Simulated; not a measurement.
# Ba2Co2S4, r2SCAN +U: a self-consistent calculation at fixed positions

Program: an electronic-structure code (development build), plane waves with its own PAW datasets. The cell matches entry 2020225 of the Crystallography Open Database, at 1.033 times its volume per atom.

## Input

Lengths are in Å, energies in eV and positions fractional. Keys for the starting density, mixing and convergence are left out.

```yaml
crystal:
  lattice:
    - [4.62026977, 0.0, 0.0]
    - [0.0, 9.03530655, 0.0]
    - [-4.58524873, 0.0, 4.62381838]
  atoms:
    - { symbol: Ba, position: [0.0, 0.1976, 0.25] }
    - { symbol: Ba, position: [0.0, 0.8024, 0.75] }
    - { symbol: Co, position: [0.0, 0.5938, 0.25] }
    - { symbol: Co, position: [0.0, 0.4062, 0.75] }
    - { symbol: S, position: [0.0, 0.849, 0.25] }
    - { symbol: S, position: [0.0, 0.151, 0.75] }
    - { symbol: S, position: [0.5, 0.5, 0.25] }
    - { symbol: S, position: [0.5, 0.5, 0.75] }
kpoints:
  mp_grid: { grid: [6, 2, 4], shift: [0.5, 0.5, 0.0] }
magnetization:
  spin_polarized: true
scf:
  occupations: { method: fermi_dirac }
hamiltonian:
  pseudopotentials: { kind: paw }
  xc: r2scan
  hubbard:
    projectors: all-electron-ortho-atomic
    sites: [{ species: Co, l: d, u_eff: 4.52 }]
basis:
  ecutwfc: 500
```

## Result

- Free energy: -25824.3282 eV per cell, -3228.0410 eV per atom (its zero depends on the PAW datasets)
- Energy extrapolated to zero smearing: -25824.3281 eV per cell
- Valence electrons: 78
- k-points at the start of the run: 24 (the crystal's symmetry wasn't imposed)
- Spin: collinear
- Total spin moment of the cell: about 0.0 μB

Electrons near each atom are the smooth valence density's integral over a sphere (radii in Å: Ba 1.40, Co 1.39, S 1.32). The spheres may overlap, only waves up to 11 Å⁻¹ are summed, and the values aren't ionic charges. The spin moments are the program's own, from other spheres that don't overlap.

| Atom | Electrons | Spin moment, μB |
|---|---|---|
| Ba 1 | 7.31 | 0.01 |
| Ba 2 | 7.31 | -0.01 |
| Co 3 | 16.25 | 2.60 |
| Co 4 | 16.24 | -2.60 |
| S 5 | 5.40 | 0.02 |
| S 6 | 5.40 | -0.02 |
| S 7 | 5.51 | 0.00 |
| S 8 | 5.51 | 0.00 |

Long-wave Fourier components of the smooth valence density, as the integral over the cell of the density times exp(-iG·r), in electrons:

| h k l | d, Å | Re | Im |
|---|---|---|---|
| 0 1 0 | 9.035 | -26.0 | 0.00 |
| 0 2 0 | 4.518 | 7.60 | 0.00 |
| 0 1 1 | 4.116 | 12.2 | 0.00 |
| 0 1 -1 | 4.116 | -12.2 | 0.00 |
| 1 1 -1 | 4.114 | -12.2 | 0.00 |
| 1 -1 -1 | 4.114 | 12.2 | 0.00 |
| 1 0 0 | 3.281 | 33.8 | 0.00 |
| 1 0 -2 | 3.256 | -33.6 | 0.00 |
| 0 2 1 | 3.231 | -22.8 | 0.00 |
| 0 2 -1 | 3.231 | 22.8 | 0.00 |
| 1 2 -1 | 3.230 | 22.8 | 0.00 |
| 1 -2 -1 | 3.230 | -22.7 | 0.00 |
| 1 1 0 | 3.084 | -9.65 | 0.02 |
| 1 -1 0 | 3.084 | -9.65 | -0.02 |

This state isn't known to be the ground state.
